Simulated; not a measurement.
# La4Ni2O8, PBEsol: a self-consistent calculation at fixed positions

Program: an electronic-structure code (development build), plane waves with its own PAW datasets. The cell matches entry 1006131 of the Crystallography Open Database, at 0.992 times its volume per atom.

## Input

Lengths are in Å, energies in eV and positions fractional. Keys for the starting density, mixing and convergence are left out.

```yaml
crystal:
  lattice:
    - [-5.418537, 0.0, 0.0]
    - [0.0, -5.513594, 0.0]
    - [2.709268, 0.0, 6.228066]
  atoms:
    - { symbol: La, position: [0.3637, 0.01, 0.7274] }
    - { symbol: La, position: [0.8637, 0.49, 0.7274] }
    - { symbol: La, position: [0.6363, 0.99, 0.2726] }
    - { symbol: La, position: [0.1363, 0.51, 0.2726] }
    - { symbol: Ni, position: [0.0, 0.0, 0.0] }
    - { symbol: Ni, position: [0.5, 0.5, 0.0] }
    - { symbol: O, position: [0.741, 0.75, 0.982] }
    - { symbol: O, position: [0.759, 0.25, 0.018] }
    - { symbol: O, position: [0.259, 0.25, 0.018] }
    - { symbol: O, position: [0.241, 0.75, 0.982] }
    - { symbol: O, position: [0.1783, 0.956, 0.3566] }
    - { symbol: O, position: [0.6783, 0.544, 0.3566] }
    - { symbol: O, position: [0.8217, 0.044, 0.6434] }
    - { symbol: O, position: [0.3217, 0.456, 0.6434] }
kpoints:
  mp_grid: { grid: [4, 3, 3], shift: [0.5, 0.5, 0.0] }
magnetization:
  spin_polarized: false
scf:
  occupations: { method: fermi_dirac }
  lower_state_search: "off"
hamiltonian:
  pseudopotentials: { kind: paw }
  xc: pbesol
basis:
  ecutwfc: 420
```

## Result

- Free energy: -40758.4791 eV per cell, -2911.3199 eV per atom (its zero depends on the PAW datasets)
- Energy extrapolated to zero smearing: -40758.4006 eV per cell
- Valence electrons: 128
- k-points at the start of the run: 12
- Spin: not polarised

Electrons near each atom are the smooth valence density's integral over a sphere (radii in Å: La 1.40, Ni 1.38, O 0.95). The spheres may overlap, only waves up to 11 Å⁻¹ are summed, and the values aren't ionic charges.

| Atom | Electrons |
|---|---|
| La 1 | 8.28 |
| La 2 | 8.28 |
| La 3 | 8.28 |
| La 4 | 8.28 |
| Ni 5 | 18.33 |
| Ni 6 | 18.33 |
| O 7 | 5.71 |
| O 8 | 5.71 |
| O 9 | 5.71 |
| O 10 | 5.71 |
| O 11 | 5.61 |
| O 12 | 5.61 |
| O 13 | 5.61 |
| O 14 | 5.61 |

Long-wave Fourier components of the smooth valence density, as its integral over the cell times exp(-iG·r), in electrons:

| h k l | d, Å | Re | Im |
|---|---|---|---|
| 0 0 1 | 6.228 | 37.0 | 0.00 |
| 0 1 1 | 4.128 | 3.72 | 0.00 |
| 0 1 -1 | 4.128 | -3.72 | 0.00 |
| 1 1 0 | 3.691 | 23.6 | 0.00 |
| 1 1 -1 | 3.691 | 23.6 | 0.00 |
| 1 -1 0 | 3.691 | 23.6 | 0.00 |
| 1 -1 -1 | 3.691 | 23.6 | 0.00 |
| 0 0 2 | 3.114 | 24.8 | 0.00 |
| 1 1 1 | 2.829 | 22.2 | 0.00 |
| 1 1 -2 | 2.829 | 22.2 | 0.00 |
| 1 -1 1 | 2.829 | 22.2 | 0.00 |
| 1 -1 -2 | 2.829 | 22.2 | 0.00 |
| 0 2 0 | 2.757 | 37.4 | 0.00 |
| 0 1 2 | 2.712 | -8.56 | 0.00 |

This state isn't known to be the ground state.
